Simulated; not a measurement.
# AuHf2Sb3, PBE0: a self-consistent calculation at fixed positions

Program: an electronic-structure code (development build), plane waves with its own PAW datasets. The cell is a known structure type with other elements put in, at an estimated volume. It was generated, and needn't be a real material.

## Input

Lengths are in Å, energies in eV and positions fractional. Keys for the starting density, mixing and convergence are left out.

```yaml
crystal:
  lattice:
    - [4.061493, 0.0, 0.0]
    - [0.0, 4.061493, 0.0]
    - [0.0, 0.0, 8.964372]
  atoms:
    - { symbol: Au, position: [0.0, 0.0, 0.0] }
    - { symbol: Hf, position: [0.0, 0.5, 0.7365] }
    - { symbol: Hf, position: [0.5, 0.0, 0.2635] }
    - { symbol: Sb, position: [0.5, 0.5, 0.0] }
    - { symbol: Sb, position: [0.0, 0.5, 0.3835] }
    - { symbol: Sb, position: [0.5, 0.0, 0.6165] }
kpoints:
  mp_grid: { grid: [3, 3, 1], shift: [0, 0, 0] }
magnetization:
  spin_polarized: false
scf:
  occupations: { method: fermi_dirac }
hamiltonian:
  pseudopotentials: { kind: paw }
  xc: pbe0
basis:
  ecutwfc: 420
```

## Result

The hybrid ran on the mesh above. Its free energy and density were then corrected to a 5×5×2 mesh, by adding the change that a PBE run showed between the two meshes.

- Free energy: -64054.4384 eV per cell, -10675.7397 eV per atom (its zero depends on the PAW datasets)
- Valence electrons: 116
- k-points at the start of the run: 3
- Spin: not polarised

Electrons near each atom are the smooth valence density's integral over a sphere (radii in Å: Au 1.40, Hf 1.40, Sb 1.40). The spheres may overlap, only waves up to 11 Å⁻¹ are summed, and the values aren't ionic charges.

| Atom | Electrons |
|---|---|
| Au 1 | 17.91 |
| Hf 2 | 23.68 |
| Hf 3 | 23.68 |
| Sb 4 | 13.15 |
| Sb 5 | 13.14 |
| Sb 6 | 13.14 |

Long-wave Fourier components of the smooth valence density, as its integral over the cell times exp(-iG·r), in electrons:

| h k l | d, Å | Re | Im |
|---|---|---|---|
| 0 0 1 | 8.964 | 6.90 | 0.00 |
| 0 0 2 | 4.482 | -12.6 | 0.00 |
| 0 1 0 | 4.061 | 3.48 | 0.00 |
| 1 0 0 | 4.061 | 3.48 | 0.00 |
| 0 1 1 | 3.700 | 3.35 | -24.8 |
| 0 1 -1 | 3.700 | 3.35 | 24.8 |
| 1 0 1 | 3.700 | 3.35 | 24.8 |
| 1 0 -1 | 3.700 | 3.35 | -24.8 |
| 0 1 2 | 3.010 | 2.90 | -11.8 |
| 0 1 -2 | 3.010 | 2.90 | 11.8 |
| 1 0 2 | 3.010 | 2.90 | 11.8 |
| 1 0 -2 | 3.010 | 2.90 | -11.8 |
| 0 0 3 | 2.988 | 39.5 | 0.00 |
| 1 1 0 | 2.872 | -30.7 | 0.00 |

This state isn't known to be the ground state.
